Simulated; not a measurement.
# Os2B4, r2SCAN: a self-consistent calculation at fixed positions

Program: an electronic-structure code (development build), plane waves with its own PAW datasets. The cell is a slab in vacuum. It was generated, and needn't be a real material.

## Input

Lengths are in Å, energies in eV and positions fractional. Keys for the starting density, mixing and convergence are left out.

```yaml
crystal:
  lattice:
    - [5.524493, 0.0, 0.0]
    - [0.024758, -4.150091, 0.0]
    - [0.0, 0.0, 17.98871909]
  atoms:
    - { symbol: Os, position: [0.118436, 0.160601, 0.50104146] }
    - { symbol: Os, position: [0.60414, 0.852282, 0.501808] }
    - { symbol: B, position: [0.981924, 0.639389, 0.47251836] }
    - { symbol: B, position: [0.249841, 0.644828, 0.52748164] }
    - { symbol: B, position: [0.482011, 0.377821, 0.47496223] }
    - { symbol: B, position: [0.756116, 0.374942, 0.52539031] }
kpoints:
  mp_grid: { grid: [3, 4, 1], shift: [0.0, 0.0, 0.0] }
magnetization:
  spin_polarized: false
scf:
  occupations: { method: fermi_dirac }
  lower_state_search: "off"
hamiltonian:
  pseudopotentials: { kind: paw }
  xc: r2scan
efield:
  axis: 3
  dipole_correction: true
basis:
  ecutwfc: 500
```

## Result

- Free energy: -23415.5776 eV per cell, -3902.5963 eV per atom (its zero depends on the PAW datasets)
- Energy extrapolated to zero smearing: -23415.5230 eV per cell
- Valence electrons: 44
- k-points at the start of the run: 7
- Spin: not polarised

Electrons near each atom are the smooth valence density's integral over a sphere (radii in Å: Os 1.40, B 1.15). The spheres may overlap, only waves up to 11 Å⁻¹ are summed, and the values aren't ionic charges.

| Atom | Electrons |
|---|---|
| Os 1 | 14.90 |
| Os 2 | 14.90 |
| B 3 | 2.85 |
| B 4 | 2.95 |
| B 5 | 2.94 |
| B 6 | 2.92 |

Long-wave Fourier components of the smooth valence density, as the integral over the cell of the density times exp(-iG·r), in electrons:

| h k l | d, Å | Re | Im |
|---|---|---|---|
| 0 0 1 | 17.989 | -43.0 | 0.29 |
| 0 0 2 | 8.994 | 40.1 | -0.54 |
| 0 0 3 | 5.996 | -35.8 | 0.75 |
| 1 0 0 | 5.524 | -0.69 | -0.93 |
| 1 0 1 | 5.281 | 0.69 | 0.84 |
| 1 0 -1 | 5.281 | 0.69 | 0.98 |
| 1 0 2 | 4.707 | -0.67 | -0.72 |
| 1 0 -2 | 4.707 | -0.68 | -0.99 |
| 0 0 4 | 4.497 | 30.9 | -0.89 |
| 0 1 0 | 4.150 | 8.08 | -0.24 |
| 1 0 3 | 4.063 | 0.64 | 0.60 |
| 1 0 -3 | 4.063 | 0.66 | 0.96 |
| 0 1 1 | 4.044 | -8.08 | 0.37 |
| 0 1 -1 | 4.044 | -7.99 | 0.13 |

This state isn't known to be the ground state.
